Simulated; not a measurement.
# H3LiEu, PBE with spin-orbit coupling: a self-consistent calculation at fixed positions

Program: an electronic-structure code (development build), plane waves with its own PAW datasets. The cell matches entry 1521435 of the Crystallography Open Database, at 1.032 times its volume per atom.

## Input

Lengths are in Å, energies in eV and positions fractional. Keys for the starting density, mixing and convergence are left out.

```yaml
crystal:
  lattice:
    - [3.82739799, 0.0, 0.0]
    - [0.0, 3.82739799, 0.0]
    - [0.0, 0.0, 3.82739799]
  atoms:
    - { symbol: H, position: [0.5, 0.0, 0.0] }
    - { symbol: H, position: [0.0, 0.5, 0.0] }
    - { symbol: H, position: [0.0, 0.0, 0.5] }
    - { symbol: Li, position: [0.0, 0.0, 0.0] }
    - { symbol: Eu, position: [0.5, 0.5, 0.5], spin: 7, spin_axis: [-0.93629, -0.34508, -0.06541] }
kpoints:
  mp_grid: { grid: [5, 5, 5], shift: [0.5, 0.5, 0.5] }
magnetization:
  noncollinear: true
  spin_orbit: true
scf:
  occupations: { method: fermi_dirac }
hamiltonian:
  pseudopotentials: { kind: paw_fr }
  xc: pbe
basis:
  ecutwfc: 420
```

## Result

- Free energy: -9030.6026 eV per cell, -1806.1205 eV per atom (its zero depends on the PAW datasets)
- Energy extrapolated to zero smearing: -9030.5836 eV per cell
- Valence electrons: 23
- k-points at the start of the run: 63
- Spin: spinor wavefunctions
- Total spin moment of the cell: about (-6.5, -2.4, -0.5) μB

Electrons near each atom are the smooth valence density's integral over a sphere (radii in Å: H 0.66, Li 1.40, Eu 1.40). The spheres may overlap, only waves up to 11 Å⁻¹ are summed, and the values aren't ionic charges. The spin moments are the program's own, under a smooth weight round each atom that overlaps its neighbours', so an atom can show some of a neighbour's spin and they needn't add up to the total.

| Atom | Electrons | Spin moment (x, y, z), μB |
|---|---|---|
| H 1 | 0.64 | -0.03, -0.01, 0.00 |
| H 2 | 0.64 | -0.03, -0.01, 0.00 |
| H 3 | 0.64 | -0.03, -0.01, 0.00 |
| Li 4 | 3.06 | -0.01, 0.00, 0.00 |
| Eu 5 | 14.77 | -6.01, -2.22, -0.42 |

Long-wave Fourier components of the smooth valence density, as its integral over the cell times exp(-iG·r), in electrons:

| h k l | d, Å | Re | Im |
|---|---|---|---|
| 0 0 1 | 3.827 | -8.62 | 0.00 |
| 0 1 0 | 3.827 | -8.62 | 0.00 |
| 1 0 0 | 3.827 | -8.62 | 0.00 |
| 0 1 1 | 2.706 | 9.94 | 0.00 |
| 0 1 -1 | 2.706 | 9.94 | 0.00 |
| 1 0 1 | 2.706 | 9.94 | 0.00 |
| 1 0 -1 | 2.706 | 9.94 | 0.00 |
| 1 1 0 | 2.706 | 9.94 | 0.00 |
| 1 -1 0 | 2.706 | 9.94 | 0.00 |
| 1 1 1 | 2.210 | -7.10 | 0.00 |
| 1 1 -1 | 2.210 | -7.10 | 0.00 |
| 1 -1 1 | 2.210 | -7.10 | 0.00 |
| 1 -1 -1 | 2.210 | -7.10 | 0.00 |
| 0 0 2 | 1.914 | 8.37 | 0.00 |

This state isn't known to be the ground state.
